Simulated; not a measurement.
# V2Te2, PBE +U: a self-consistent calculation at fixed positions

Program: an electronic-structure code (development build), plane waves with its own PAW datasets. The cell is a known structure type with other elements put in, at an estimated volume. It was generated, and needn't be a real material.

## Input

Lengths are in Å, energies in eV and positions fractional. Keys for the starting density, mixing and convergence are left out.

```yaml
crystal:
  lattice:
    - [5.84135696, 2.92067848, 2.92067848]
    - [2.92067848, 5.84135696, 2.92067848]
    - [2.92067848, 2.92067848, 5.84135696]
  atoms:
    - { symbol: V, position: [0.0, 0.0, 0.0], spin: 3.0 }
    - { symbol: V, position: [0.5, 0.5, 0.5], spin: 3.0 }
    - { symbol: Te, position: [0.25, 0.25, 0.25] }
    - { symbol: Te, position: [0.75, 0.75, 0.75] }
kpoints:
  mp_grid: { grid: [5, 5, 5], shift: [0.5, 0.5, 0.5] }
magnetization:
  spin_polarized: true
scf:
  occupations: { method: fermi_dirac, width: 0.0369 }
  lower_state_search: full
hamiltonian:
  pseudopotentials: { kind: paw }
  xc: pbe
  hubbard:
    projectors: all-electron-ortho-atomic
    sites: [{ species: V, l: d, u_eff: 6.29 }]
basis:
  ecutwfc: 420
```

## Result

- Free energy: -19780.5110 eV per cell, -4945.1277 eV per atom (its zero depends on the PAW datasets)
- Energy extrapolated to zero smearing: -19780.5110 eV per cell
- Valence electrons: 58
- k-points at the start of the run: 63 (the crystal's symmetry wasn't imposed)
- Spin: collinear
- Total spin moment of the cell: about 0.0 μB

Electrons near each atom are the smooth valence density's integral over a sphere (radii in Å: V 1.40, Te 1.40). The spheres may overlap, only waves up to 11 Å⁻¹ are summed, and the values aren't ionic charges. The spin moments are the program's own, from other spheres that don't overlap.

| Atom | Electrons | Spin moment, μB |
|---|---|---|
| V 1 | 11.67 | -2.81 |
| V 2 | 11.67 | 2.81 |
| Te 3 | 14.31 | 0.00 |
| Te 4 | 14.31 | 0.00 |

Long-wave Fourier components of the smooth valence density, as the integral over the cell of the density times exp(-iG·r), in electrons:

| h k l | d, Å | Re | Im |
|---|---|---|---|
| 0 1 1 | 3.373 | -2.91 | 0.00 |
| 1 0 1 | 3.373 | -2.91 | 0.00 |
| 1 1 0 | 3.373 | -2.91 | 0.00 |
| 2 2 2 | 3.373 | -2.89 | 0.00 |
| 1 1 2 | 2.921 | 34.6 | 0.00 |
| 2 1 1 | 2.921 | 34.6 | 0.00 |
| 1 2 1 | 2.921 | 34.6 | 0.00 |
| 0 1 -1 | 2.065 | 24.5 | 0.00 |
| 1 0 -1 | 2.065 | 24.5 | 0.00 |
| 1 -1 0 | 2.065 | 24.5 | 0.00 |
| 3 2 3 | 2.065 | 24.5 | 0.00 |
| 2 3 3 | 2.065 | 24.5 | 0.00 |
| 3 3 2 | 2.065 | 24.5 | 0.00 |
| 4 3 3 | 1.761 | 0.02 | 0.00 |

This state isn't known to be the ground state.
